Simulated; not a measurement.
# TmZn, PBE: a self-consistent calculation at fixed positions

Program: an electronic-structure code (development build), plane waves with its own PAW datasets. The cell is a crystal's, with a point defect. It was generated, and needn't be a real material.

## Input

Lengths are in Å, energies in eV and positions fractional. Keys for the starting density, mixing and convergence are left out.

```yaml
crystal:
  lattice:
    - [3.457533, -0.059128, 0.016376]
    - [-0.059128, 3.515957, -0.019567]
    - [0.016376, -0.019567, 3.493769]
  atoms:
    - { symbol: Tm, position: [0.43177, 0.518012, 0.364488] }
    - { symbol: Zn, position: [0.949974, 0.041864, 0.85256] }
kpoints:
  mp_grid: { grid: [5, 5, 5], shift: [0.5, 0.5, 0.0] }
magnetization:
  spin_polarized: false
scf:
  occupations: { method: fermi_dirac }
  lower_state_search: "off"
hamiltonian:
  pseudopotentials: { kind: paw }
  xc: pbe
basis:
  ecutwfc: 420
```

## Result

- Free energy: -16231.0844 eV per cell, -8115.5422 eV per atom (its zero depends on the PAW datasets)
- Energy extrapolated to zero smearing: -16230.9114 eV per cell
- Valence electrons: 35
- k-points at the start of the run: 63
- Spin: not polarised

Electrons near each atom are the smooth valence density's integral over a sphere (radii in Å: Tm 1.40, Zn 1.40). The spheres may overlap, only waves up to 11 Å⁻¹ are summed, and the values aren't ionic charges.

| Atom | Electrons |
|---|---|
| Tm 1 | 20.93 |
| Zn 2 | 11.29 |

Long-wave Fourier components of the smooth valence density, as its integral over the cell times exp(-iG·r), in electrons:

| h k l | d, Å | Re | Im |
|---|---|---|---|
| 0 1 0 | 3.514 | -8.16 | -0.46 |
| 0 0 1 | 3.494 | -5.76 | -5.52 |
| 1 0 0 | 3.456 | -6.79 | -4.26 |
| 1 -1 0 | 2.507 | 18.3 | 11.4 |
| 0 1 -1 | 2.491 | 10.8 | -18.5 |
| 1 0 1 | 2.468 | 6.40 | 20.4 |
| 0 1 1 | 2.464 | 16.1 | 13.9 |
| 1 0 -1 | 2.446 | 18.6 | -9.92 |
| 1 1 0 | 2.423 | 20.4 | 4.63 |
| 1 -1 1 | 2.051 | -1.69 | -5.40 |
| 1 -1 -1 | 2.023 | -5.31 | 1.43 |
| 1 1 -1 | 1.992 | -6.02 | 1.14 |
| 1 1 1 | 1.990 | -1.07 | -5.52 |
| 0 2 0 | 1.757 | 14.8 | -5.11 |

This state isn't known to be the ground state.
